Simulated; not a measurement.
# Cu2Sc2O4, PBE: a self-consistent calculation at fixed positions

Program: an electronic-structure code (development build), plane waves with its own PAW datasets. The cell is strained, with displaced atoms. It was generated, and needn't be a real material.

## Input

Lengths are in Å, energies in eV and positions fractional. Keys for the starting density, mixing and convergence are left out.

```yaml
crystal:
  lattice:
    - [1.786844, 2.667318, 0.041771]
    - [-1.681278, 2.60637, -0.018118]
    - [0.212242, 0.048395, 11.398763]
  atoms:
    - { symbol: Cu, position: [0.33161, 0.343176, 0.256385] }
    - { symbol: Cu, position: [0.654469, 0.625431, 0.752055] }
    - { symbol: Sc, position: [0.013078, 0.99053, 0.999627] }
    - { symbol: Sc, position: [0.966414, 0.00189, 0.496912] }
    - { symbol: O, position: [0.329419, 0.337272, 0.092591] }
    - { symbol: O, position: [0.643699, 0.74225, 0.586392] }
    - { symbol: O, position: [0.406496, 0.30381, 0.420523] }
    - { symbol: O, position: [0.716887, 0.631408, 0.916751] }
kpoints:
  mp_grid: { grid: [6, 6, 2], shift: [0.5, 0.5, 0.0] }
magnetization:
  spin_polarized: true
scf:
  occupations: { method: fermi_dirac, width: 0.037 }
hamiltonian:
  pseudopotentials: { kind: paw }
  xc: pbe
basis:
  ecutwfc: 420
```

## Result

- Free energy: -19799.5454 eV per cell, -2474.9432 eV per atom (its zero depends on the PAW datasets)
- Energy extrapolated to zero smearing: -19799.5454 eV per cell
- Valence electrons: 84
- k-points at the start of the run: 36
- Spin: collinear, with every site's spin moment under 0.01 μB

Electrons near each atom are the smooth valence density's integral over a sphere (radii in Å: Cu 1.40, Sc 1.40, O 0.95). The spheres may overlap, only waves up to 11 Å⁻¹ are summed, and the values aren't ionic charges.

| Atom | Electrons |
|---|---|
| Cu 1 | 18.78 |
| Cu 2 | 18.66 |
| Sc 3 | 10.04 |
| Sc 4 | 10.44 |
| O 5 | 5.74 |
| O 6 | 5.77 |
| O 7 | 5.78 |
| O 8 | 5.77 |

Long-wave Fourier components of the smooth valence density, as its integral over the cell times exp(-iG·r), in electrons:

| h k l | d, Å | Re | Im |
|---|---|---|---|
| 0 0 1 | 11.393 | -0.70 | -0.24 |
| 0 0 2 | 5.697 | -6.02 | 1.66 |
| 0 0 3 | 3.798 | 0.33 | -0.41 |
| 1 0 0 | 2.946 | -12.5 | 1.63 |
| 1 0 1 | 2.877 | -28.1 | -1.53 |
| 0 0 4 | 2.848 | 31.0 | -1.52 |
| 0 1 0 | 2.847 | -12.7 | -1.74 |
| 1 0 -1 | 2.829 | 34.3 | -1.32 |
| 0 1 -1 | 2.778 | 26.5 | 2.47 |
| 0 1 1 | 2.746 | -32.0 | -1.31 |
| 1 0 2 | 2.655 | 19.9 | 2.12 |
| 1 1 0 | 2.635 | -6.21 | 1.24 |
| 1 0 -2 | 2.581 | 22.3 | 2.20 |
| 0 1 -2 | 2.572 | 23.1 | 3.83 |

This state isn't known to be the ground state.
